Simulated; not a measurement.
# P2Pd3K3, PBE: a self-consistent calculation at fixed positions

Program: an electronic-structure code (development build), plane waves with its own PAW datasets. The cell is a known structure type with other elements put in, then strained and with its atoms displaced. It was generated, and needn't be a real material.

## Input

Lengths are in Å, energies in eV and positions fractional. Keys for the starting density, mixing and convergence are left out.

```yaml
crystal:
  lattice:
    - [2.95242, 4.957489, 0.133388]
    - [-2.639051, 4.776565, 0.167021]
    - [-0.143519, -3.043246, 6.545377]
  atoms:
    - { symbol: P, position: [0.769251, 0.719616, 0.250706] }
    - { symbol: P, position: [0.247238, 0.297648, 0.781441] }
    - { symbol: Pd, position: [0.488565, 0.50579, 0.999544] }
    - { symbol: Pd, position: [0.012917, 0.493661, 0.999784] }
    - { symbol: Pd, position: [0.475022, 0.002, 0.98228] }
    - { symbol: K, position: [0.494772, 0.501978, 0.483671] }
    - { symbol: K, position: [0.100891, 0.05964, 0.262545] }
    - { symbol: K, position: [0.884564, 0.915671, 0.733665] }
kpoints:
  mp_grid: { grid: [4, 4, 3], shift: [0.0, 0.5, 0.5] }
magnetization:
  spin_polarized: false
scf:
  occupations: { method: fermi_dirac }
  lower_state_search: "off"
hamiltonian:
  pseudopotentials: { kind: paw }
  xc: pbe
basis:
  ecutwfc: 420
```

## Result

- Free energy: -27045.7193 eV per cell, -3380.7149 eV per atom (its zero depends on the PAW datasets)
- Energy extrapolated to zero smearing: -27045.6652 eV per cell
- Valence electrons: 91
- k-points at the start of the run: 24
- Spin: not polarised

Electrons near each atom are the smooth valence density's integral over a sphere (radii in Å: P 1.39, Pd 1.40, K 1.40). The spheres may overlap, only waves up to 11 Å⁻¹ are summed, and the values aren't ionic charges.

| Atom | Electrons |
|---|---|
| P 1 | 4.71 |
| P 2 | 5.60 |
| Pd 3 | 17.58 |
| Pd 4 | 17.67 |
| Pd 5 | 17.57 |
| K 6 | 7.83 |
| K 7 | 7.91 |
| K 8 | 7.92 |

Long-wave Fourier components of the smooth valence density, as its integral over the cell times exp(-iG·r), in electrons:

| h k l | d, Å | Re | Im |
|---|---|---|---|
| 0 0 1 | 6.636 | 40.8 | 0.95 |
| 1 0 0 | 4.853 | -10.6 | -4.42 |
| 1 1 -1 | 4.649 | -9.36 | 2.45 |
| 0 1 0 | 4.626 | -11.1 | 0.90 |
| 1 1 0 | 4.472 | -8.67 | 0.56 |
| 1 0 -1 | 4.422 | -7.04 | -3.42 |
| 0 1 -1 | 4.188 | -9.45 | -2.50 |
| 1 0 1 | 3.553 | -10.1 | -5.98 |
| 0 1 1 | 3.495 | -8.74 | 0.41 |
| 1 1 -2 | 3.372 | -9.18 | 0.77 |
| 0 0 2 | 3.318 | 27.4 | 4.68 |
| 1 1 1 | 3.176 | -27.7 | -3.88 |
| 1 0 -2 | 3.082 | -26.8 | -0.48 |
| 0 1 -2 | 2.978 | -26.0 | -2.08 |

This state isn't known to be the ground state.
